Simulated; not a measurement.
# Pt3Mn, r2SCAN: a self-consistent calculation at fixed positions

Program: an electronic-structure code (development build), plane waves with its own PAW datasets. The cell is a crystal's, with a point defect. It was generated, and needn't be a real material.

## Input

Lengths are in Å, energies in eV and positions fractional. Keys for the starting density, mixing and convergence are left out.

```yaml
crystal:
  lattice:
    - [4.104139, 0.03276, -0.106978]
    - [0.03276, 4.071373, -0.087313]
    - [-0.106978, -0.087313, 3.851444]
  atoms:
    - { symbol: Pt, position: [0.99266, 0.998496, 0.992575] }
    - { symbol: Pt, position: [0.012433, 0.490215, 0.527265] }
    - { symbol: Mn, position: [0.471746, 0.002551, 0.503047] }
    - { symbol: Pt, position: [0.486378, 0.479636, 0.013173] }
kpoints:
  mp_grid: { grid: [5, 5, 5], shift: [0.0, 0.0, 0.0] }
magnetization:
  spin_polarized: false
scf:
  occupations: { method: fermi_dirac }
  lower_state_search: "off"
hamiltonian:
  pseudopotentials: { kind: paw }
  xc: r2scan
basis:
  ecutwfc: 500
```

## Result

- Free energy: -41513.0032 eV per cell, -10378.2508 eV per atom (its zero depends on the PAW datasets)
- Energy extrapolated to zero smearing: -41512.8678 eV per cell
- Valence electrons: 69
- k-points at the start of the run: 63
- Spin: not polarised

Electrons near each atom are the smooth valence density's integral over a sphere (radii in Å: Pt 1.40, Mn 1.40). The spheres may overlap, only waves up to 11 Å⁻¹ are summed, and the values aren't ionic charges.

| Atom | Electrons |
|---|---|
| Pt 1 | 16.95 |
| Pt 2 | 16.99 |
| Mn 3 | 14.27 |
| Pt 4 | 16.96 |

Long-wave Fourier components of the smooth valence density, as its integral over the cell times exp(-iG·r), in electrons:

| h k l | d, Å | Re | Im |
|---|---|---|---|
| 1 0 0 | 4.099 | 1.66 | -3.74 |
| 0 1 0 | 4.068 | -1.32 | -2.63 |
| 0 0 1 | 3.845 | 1.44 | 1.98 |
| 1 1 0 | 2.908 | 0.27 | 1.37 |
| 1 0 -1 | 2.882 | -0.36 | -0.74 |
| 1 -1 0 | 2.867 | 0.62 | -0.57 |
| 0 1 -1 | 2.857 | 0.26 | -0.19 |
| 0 1 1 | 2.736 | 0.11 | -0.63 |
| 1 0 1 | 2.733 | -0.03 | 4.89 |
| 1 1 -1 | 2.400 | 33.4 | 5.41 |
| 1 -1 -1 | 2.306 | 32.2 | 2.29 |
| 1 -1 1 | 2.291 | 31.5 | -1.27 |
| 1 1 1 | 2.246 | 31.0 | 1.53 |
| 2 0 0 | 2.050 | 26.9 | 3.38 |

This state isn't known to be the ground state.
